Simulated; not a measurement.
# DyPd3B, PBE: a self-consistent calculation at fixed positions

Program: an electronic-structure code (development build), plane waves with its own PAW datasets. The cell is strained, with displaced atoms. It was generated, and needn't be a real material.

## Input

Lengths are in Å, energies in eV and positions fractional. Keys for the starting density, mixing and convergence are left out.

```yaml
crystal:
  lattice:
    - [4.033936, -0.031118, -0.11198]
    - [-0.031118, 4.065023, -0.047936]
    - [-0.11198, -0.047936, 3.909479]
  atoms:
    - { symbol: Dy, position: [0.95925, 0.988688, 0.984972], spin: -5.0 }
    - { symbol: Pd, position: [0.981193, 0.477221, 0.495592], spin: 0.71 }
    - { symbol: Pd, position: [0.492414, 0.972443, 0.516705], spin: 0.71 }
    - { symbol: Pd, position: [0.505227, 0.503959, 0.019885], spin: -0.71 }
    - { symbol: B, position: [0.49683, 0.522743, 0.493199], spin: 0.6 }
kpoints:
  mp_grid: { grid: [5, 5, 5], shift: [0.0, 0.0, 0.5] }
magnetization:
  spin_polarized: true
scf:
  occupations: { method: cold, width: 0.0347 }
  lower_state_search: "off"
hamiltonian:
  pseudopotentials: { kind: paw }
  xc: pbe
basis:
  ecutwfc: 420
```

## Result

- Free energy: -31679.5977 eV per cell, -6335.9195 eV per atom (its zero depends on the PAW datasets)
- Valence electrons: 77
- Spin: collinear
- Total spin moment of the cell: about -4.8 μB

Electrons near each atom are the smooth valence density's integral over a sphere (radii in Å: Dy 1.40, Pd 1.40, B 1.15). The spheres may overlap, only waves up to 11 Å⁻¹ are summed, and the values aren't ionic charges. The spin moments are the program's own, from other spheres that don't overlap.

| Atom | Electrons | Spin moment, μB |
|---|---|---|
| Dy 1 | 18.22 | -4.60 |
| Pd 2 | 17.94 | -0.01 |
| Pd 3 | 18.01 | -0.02 |
| Pd 4 | 18.06 | -0.02 |
| B 5 | 4.15 | -0.01 |

Long-wave Fourier components of the smooth valence density, as its integral over the cell times exp(-iG·r), in electrons:

| h k l | d, Å | Re | Im |
|---|---|---|---|
| 0 1 0 | 4.064 | -0.96 | 2.15 |
| 1 0 0 | 4.029 | -1.43 | 5.25 |
| 0 0 1 | 3.904 | -0.93 | 0.66 |
| 1 0 -1 | 2.886 | 2.11 | 1.58 |
| 1 -1 0 | 2.885 | 2.14 | 4.12 |
| 0 1 -1 | 2.851 | 2.66 | -3.49 |
| 1 1 0 | 2.838 | 2.21 | -2.27 |
| 0 1 1 | 2.781 | 2.03 | 4.59 |
| 1 0 1 | 2.727 | 1.69 | 3.63 |
| 1 1 -1 | 2.361 | 36.0 | 8.29 |
| 1 -1 -1 | 2.346 | 36.7 | 1.21 |
| 1 -1 1 | 2.295 | 35.2 | -0.65 |
| 1 1 1 | 2.236 | 33.4 | 5.95 |
| 0 2 0 | 2.032 | 31.1 | 5.38 |

This state isn't known to be the ground state. An open f shell has many self-consistent states, and a run often ends in a higher one.
